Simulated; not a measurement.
# N2CLi2, PBE: a self-consistent calculation at fixed positions

Program: an electronic-structure code (development build), plane waves with its own PAW datasets. The cell is strained, with displaced atoms. It was generated, and needn't be a real material.

## Input

Lengths are in Å, energies in eV and positions fractional. Keys for the starting density, mixing and convergence are left out.

```yaml
crystal:
  lattice:
    - [0.000214, 3.589085, 5.8e-05]
    - [3.588012, 0.000214, -0.000117]
    - [1.79425, 1.794581, -4.219147]
  atoms:
    - { symbol: "N", position: [0.168223, 0.169389, 0.695567] }
    - { symbol: "N", position: [0.867122, 0.85535, 0.259059] }
    - { symbol: C, position: [0.012656, 0.004298, 0.978466] }
    - { symbol: Li, position: [0.785574, 0.234888, 0.486481] }
    - { symbol: Li, position: [0.268892, 0.760033, 0.466406] }
kpoints:
  mp_grid: { grid: [5, 5, 4], shift: [0.0, 0.0, 0.5] }
magnetization:
  spin_polarized: false
scf:
  occupations: { method: fermi_dirac }
  lower_state_search: "off"
hamiltonian:
  pseudopotentials: { kind: paw }
  xc: pbe
basis:
  ecutwfc: 420
```

## Result

- Free energy: -1431.4271 eV per cell, -286.2854 eV per atom (its zero depends on the PAW datasets)
- Energy extrapolated to zero smearing: -1431.4271 eV per cell
- Valence electrons: 20
- k-points at the start of the run: 50
- Spin: not polarised

Electrons near each atom are the smooth valence density's integral over a sphere (radii in Å: N 1.02, C 1.06, Li 1.40). The spheres may overlap, only waves up to 11 Å⁻¹ are summed, and the values aren't ionic charges.

| Atom | Electrons |
|---|---|
| N 1 | 5.48 |
| N 2 | 5.51 |
| C 3 | 5.54 |
| Li 4 | 3.54 |
| Li 5 | 3.58 |

Long-wave Fourier components of the smooth valence density, as the integral over the cell of the density times exp(-iG·r), in electrons:

| h k l | d, Å | Re | Im |
|---|---|---|---|
| 0 0 1 | 4.219 | -3.37 | -0.52 |
| 1 0 0 | 3.303 | 6.97 | -0.71 |
| 1 0 1 | 3.303 | 7.07 | 0.31 |
| 0 1 1 | 3.302 | 7.66 | 0.58 |
| 0 1 0 | 3.302 | 6.83 | -0.39 |
| 1 1 1 | 2.538 | 4.22 | -0.20 |
| 1 -1 0 | 2.537 | 4.37 | 0.35 |
| 1 0 -1 | 2.214 | -3.06 | 0.85 |
| 1 0 2 | 2.214 | -2.31 | -0.43 |
| 0 1 2 | 2.214 | -2.90 | -0.58 |
| 0 1 -1 | 2.214 | -3.65 | 0.87 |
| 1 1 2 | 2.175 | 4.27 | 0.63 |
| 1 1 0 | 2.175 | 2.81 | -0.31 |
| 1 -1 -1 | 2.175 | 3.57 | -1.16 |

This state isn't known to be the ground state.
